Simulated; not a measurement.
# S4Sb4I4, r2SCAN: a self-consistent calculation at fixed positions

Program: an electronic-structure code (development build), plane waves with its own PAW datasets. The cell is a slab in vacuum. It was generated, and needn't be a real material.

## Input

Lengths are in Å, energies in eV and positions fractional. Keys for the starting density, mixing and convergence are left out.

```yaml
crystal:
  lattice:
    - [8.417716, 0.0, 0.0]
    - [0.233507, 10.355263, 0.0]
    - [0.0, 0.0, 16.145345]
  atoms:
    - { symbol: S, position: [0.833341, 0.072538, 0.065744] }
    - { symbol: S, position: [0.168529, 0.953906, 0.195538] }
    - { symbol: S, position: [0.334701, 0.448008, 0.068476] }
    - { symbol: S, position: [0.670379, 0.566153, 0.200514] }
    - { symbol: Sb, position: [0.13194, 0.135937, 0.07257] }
    - { symbol: Sb, position: [0.894499, 0.880757, 0.191674] }
    - { symbol: Sb, position: [0.619628, 0.383201, 0.065611] }
    - { symbol: Sb, position: [0.383446, 0.644687, 0.19282] }
    - { symbol: I, position: [0.516043, 0.827908, 0.065315] }
    - { symbol: I, position: [0.503635, 0.192105, 0.192632] }
    - { symbol: I, position: [0.01639, 0.689827, 0.059986] }
    - { symbol: I, position: [0.99554, 0.336012, 0.183094] }
kpoints:
  mp_grid: { grid: [2, 2, 1], shift: [0.5, 0.0, 0.0] }
magnetization:
  spin_polarized: false
scf:
  occupations: { method: fermi_dirac }
  lower_state_search: "off"
hamiltonian:
  pseudopotentials: { kind: paw }
  xc: r2scan
basis:
  ecutwfc: 500
```

## Result

- Free energy: -59730.8144 eV per cell, -4977.5679 eV per atom (its zero depends on the PAW datasets)
- Energy extrapolated to zero smearing: -59730.7982 eV per cell
- Valence electrons: 152
- k-points at the start of the run: 2
- Spin: not polarised

Electrons near each atom are the smooth valence density's integral over a sphere (radii in Å: S 1.32, Sb 1.40, I 1.40). The spheres may overlap, only waves up to 11 Å⁻¹ are summed, and the values aren't ionic charges.

| Atom | Electrons |
|---|---|
| S 1 | 5.09 |
| S 2 | 5.20 |
| S 3 | 5.15 |
| S 4 | 5.11 |
| Sb 5 | 12.75 |
| Sb 6 | 12.78 |
| Sb 7 | 12.76 |
| Sb 8 | 12.74 |
| I 9 | 15.01 |
| I 10 | 15.02 |
| I 11 | 15.01 |
| I 12 | 15.02 |

Long-wave Fourier components of the smooth valence density, as its integral over the cell times exp(-iG·r), in electrons:

| h k l | d, Å | Re | Im |
|---|---|---|---|
| 0 0 1 | 16.145 | 94.8 | -99.0 |
| 0 1 0 | 10.355 | -0.51 | 0.58 |
| 0 1 1 | 8.716 | -3.51 | 2.88 |
| 0 1 -1 | 8.716 | 2.50 | 2.84 |
| 1 0 0 | 8.416 | -0.14 | -0.60 |
| 0 0 2 | 8.073 | -4.26 | -97.6 |
| 1 0 1 | 7.463 | 0.04 | -0.19 |
| 1 0 -1 | 7.463 | 1.14 | -0.80 |
| 1 1 0 | 6.604 | 10.8 | -0.30 |
| 1 -1 0 | 6.460 | 8.93 | -1.08 |
| 0 1 2 | 6.367 | -2.25 | 7.26 |
| 0 1 -2 | 6.367 | 1.32 | 7.23 |
| 1 1 1 | 6.112 | 6.18 | -9.61 |
| 1 1 -1 | 6.112 | 4.88 | 6.09 |

This state isn't known to be the ground state.
